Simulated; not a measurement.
# Sb6Ta3, r2SCAN: a self-consistent calculation at fixed positions

Program: an electronic-structure code (development build), plane waves with its own PAW datasets. The cell is a crystal's, with a point defect. It was generated, and needn't be a real material.

## Input

Lengths are in Å, energies in eV and positions fractional. Keys for the starting density, mixing and convergence are left out.

```yaml
crystal:
  lattice:
    - [2.710444, 4.666442, 0.015157]
    - [-2.721297, 4.672708, 0.034996]
    - [-0.027038, 0.039464, 7.443599]
  atoms:
    - { symbol: Sb, position: [0.150081, 0.187906, 0.498142] }
    - { symbol: Sb, position: [0.833306, 0.309546, 0.825283] }
    - { symbol: Sb, position: [0.656557, 0.172845, 0.160705] }
    - { symbol: Sb, position: [0.817752, 0.850008, 0.495051] }
    - { symbol: Ta, position: [0.17349, 0.660781, 0.838463] }
    - { symbol: Sb, position: [0.339127, 0.808073, 0.171936] }
    - { symbol: Sb, position: [0.512821, 0.499105, 0.503608] }
    - { symbol: Ta, position: [0.510734, 0.979307, 0.844687] }
    - { symbol: Ta, position: [0.011812, 0.506207, 0.172237] }
kpoints:
  mp_grid: { grid: [4, 4, 3], shift: [0.5, 0.0, 0.0] }
magnetization:
  spin_polarized: false
scf:
  occupations: { method: fermi_dirac }
  lower_state_search: "off"
hamiltonian:
  pseudopotentials: { kind: paw }
  xc: r2scan
basis:
  ecutwfc: 500
```

## Result

- Free energy: -68822.3265 eV per cell, -7646.9252 eV per atom (its zero depends on the PAW datasets)
- Energy extrapolated to zero smearing: -68822.2304 eV per cell
- Valence electrons: 129
- k-points at the start of the run: 24
- Spin: not polarised

Electrons near each atom are the smooth valence density's integral over a sphere (radii in Å: Sb 1.40, Ta 1.40). The spheres may overlap, only waves up to 11 Å⁻¹ are summed, and the values aren't ionic charges.

| Atom | Electrons |
|---|---|
| Sb 1 | 13.24 |
| Sb 2 | 13.26 |
| Sb 3 | 13.28 |
| Sb 4 | 13.29 |
| Ta 5 | 11.08 |
| Sb 6 | 13.32 |
| Sb 7 | 13.23 |
| Ta 8 | 11.04 |
| Ta 9 | 11.08 |

Long-wave Fourier components of the smooth valence density, as its integral over the cell times exp(-iG·r), in electrons:

| h k l | d, Å | Re | Im |
|---|---|---|---|
| 0 0 1 | 7.443 | -2.91 | -2.47 |
| 0 1 0 | 4.700 | -0.20 | -1.95 |
| 1 0 0 | 4.691 | -2.36 | 3.49 |
| 1 1 0 | 4.669 | 5.47 | -0.09 |
| 0 1 1 | 3.995 | 4.41 | 0.18 |
| 1 1 1 | 3.975 | 5.72 | 2.34 |
| 1 0 -1 | 3.970 | 1.01 | -4.44 |
| 1 0 1 | 3.967 | -5.32 | 1.90 |
| 0 1 -1 | 3.953 | -1.73 | 1.95 |
| 1 1 -1 | 3.937 | -0.57 | 1.36 |
| 0 0 2 | 3.722 | 3.60 | -0.95 |
| 0 1 2 | 2.934 | 1.56 | -0.26 |
| 1 1 2 | 2.925 | -1.38 | -0.86 |
| 1 0 -2 | 2.917 | 1.54 | -3.24 |

This state isn't known to be the ground state.
